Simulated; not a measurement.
# SnS2, a composed functional: a self-consistent calculation at fixed positions

Program: an electronic-structure code (development build), plane waves with its own PAW datasets. The cell matches entry 7038076 of the Crystallography Open Database, at 1.025 times its volume per atom.

## Input

Lengths are in Å, energies in eV and positions fractional. Keys for the starting density, mixing and convergence are left out.

```yaml
crystal:
  lattice:
    - [3.56498243, 0.0, 0.0]
    - [-1.78249121, 3.08736632, 0.0]
    - [0.0, 0.0, 5.14151077]
  atoms:
    - { symbol: Sn, position: [0.0, 0.0, 0.0] }
    - { symbol: S, position: [0.3333, 0.6667, 0.7164] }
    - { symbol: S, position: [0.6667, 0.3333, 0.2836] }
kpoints:
  mp_grid: { grid: [6, 6, 4], shift: [0.0, 0.0, 0.0] }
magnetization:
  spin_polarized: false
scf:
  occupations: { method: fermi_dirac, width: 0.0181 }
  lower_state_search: "off"
hamiltonian:
  pseudopotentials: { kind: paw }
  xc: { exchange: { b88: 0.17, rpbe: 0.83 }, correlation: pbe }
basis:
  ecutwfc: 420
```

## Result

- Free energy: -7846.1680 eV per cell, -2615.3893 eV per atom (its zero depends on the PAW datasets)
- Energy extrapolated to zero smearing: -7846.1680 eV per cell
- Valence electrons: 26
- k-points at the start of the run: 47
- Spin: not polarised

Electrons near each atom are the smooth valence density's integral over a sphere (radii in Å: Sn 1.40, S 1.32). The spheres may overlap, only waves up to 11 Å⁻¹ are summed, and the values aren't ionic charges.

| Atom | Electrons |
|---|---|
| Sn 1 | 12.39 |
| S 2 | 5.42 |
| S 3 | 5.42 |

Long-wave Fourier components of the smooth valence density, as its integral over the cell times exp(-iG·r), in electrons:

| h k l | d, Å | Re | Im |
|---|---|---|---|
| 0 0 1 | 5.141 | 9.29 | 0.00 |
| 1 0 0 | 3.087 | 5.51 | 0.00 |
| 0 1 0 | 3.087 | 5.51 | 0.00 |
| 1 -1 0 | 3.087 | 5.51 | 0.00 |
| 1 0 1 | 2.647 | 11.2 | 0.00 |
| 1 0 -1 | 2.647 | 4.09 | 0.00 |
| 0 1 1 | 2.647 | 4.09 | 0.00 |
| 0 1 -1 | 2.647 | 11.2 | 0.00 |
| 1 -1 1 | 2.647 | 4.09 | 0.00 |
| 1 -1 -1 | 2.647 | 11.2 | 0.00 |
| 0 0 2 | 2.571 | 3.50 | 0.00 |
| 1 0 2 | 1.976 | 5.43 | 0.00 |
| 1 0 -2 | 1.976 | 6.30 | 0.00 |
| 0 1 2 | 1.976 | 6.30 | 0.00 |

This state isn't known to be the ground state.
